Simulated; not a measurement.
# PdHf2, a composed functional: a self-consistent calculation at fixed positions

Program: an electronic-structure code (development build), plane waves with its own PAW datasets. The cell matches entry 1522586 of the Crystallography Open Database, at 0.968 times its volume per atom.

## Input

Lengths are in Å, energies in eV and positions fractional. Keys for the starting density, mixing and convergence are left out.

```yaml
crystal:
  lattice:
    - [-1.60770514, 1.60770514, 5.46995587]
    - [1.60770514, -1.60770514, 5.46995587]
    - [1.60770514, 1.60770514, -5.46995587]
  atoms:
    - { symbol: Pd, position: [0.0, 0.0, 0.0] }
    - { symbol: Hf, position: [0.33, 0.33, 0.0] }
    - { symbol: Hf, position: [0.67, 0.67, 0.0] }
kpoints:
  mp_grid: { grid: [6, 6, 8], shift: [0.5, 0.5, 0.0] }
magnetization:
  spin_polarized: false
scf:
  occupations: { method: cold, width: 0.1637 }
  lower_state_search: "off"
hamiltonian:
  pseudopotentials: { kind: paw }
  xc: { exchange: { slater: 0.38, pbe: 0.62 }, correlation: lyp }
basis:
  ecutwfc: 420
```

## Result

- Free energy: -38072.2493 eV per cell, -12690.7498 eV per atom (its zero depends on the PAW datasets)
- Energy extrapolated to zero smearing: -38072.2492 eV per cell
- Valence electrons: 70
- k-points at the start of the run: 87
- Spin: not polarised

Electrons near each atom are the smooth valence density's integral over a sphere (radii in Å: Pd 1.40, Hf 1.40). The spheres may overlap, only waves up to 11 Å⁻¹ are summed, and the values aren't ionic charges.

| Atom | Electrons |
|---|---|
| Pd 1 | 17.35 |
| Hf 2 | 24.18 |
| Hf 3 | 24.18 |

Long-wave Fourier components of the smooth valence density, as its integral over the cell times exp(-iG·r), in electrons:

| h k l | d, Å | Re | Im |
|---|---|---|---|
| 1 1 -1 | 5.470 | -8.70 | 0.00 |
| 0 1 0 | 3.085 | -5.12 | 0.00 |
| 0 1 -1 | 3.085 | -5.12 | 0.00 |
| 1 0 0 | 3.085 | -5.12 | 0.00 |
| 1 0 -1 | 3.085 | -5.12 | 0.00 |
| 2 2 -2 | 2.735 | -3.00 | 0.00 |
| 1 2 -1 | 2.412 | 38.7 | 0.00 |
| 1 2 -2 | 2.412 | 38.7 | 0.00 |
| 2 1 -2 | 2.412 | 38.7 | 0.00 |
| 2 1 -1 | 2.412 | 38.7 | 0.00 |
| 1 -1 0 | 2.274 | 36.5 | 0.00 |
| 0 0 1 | 2.274 | 36.5 | 0.00 |
| 0 2 -1 | 2.099 | -5.76 | 0.00 |
| 1 1 0 | 2.099 | -5.76 | 0.00 |

This state isn't known to be the ground state.
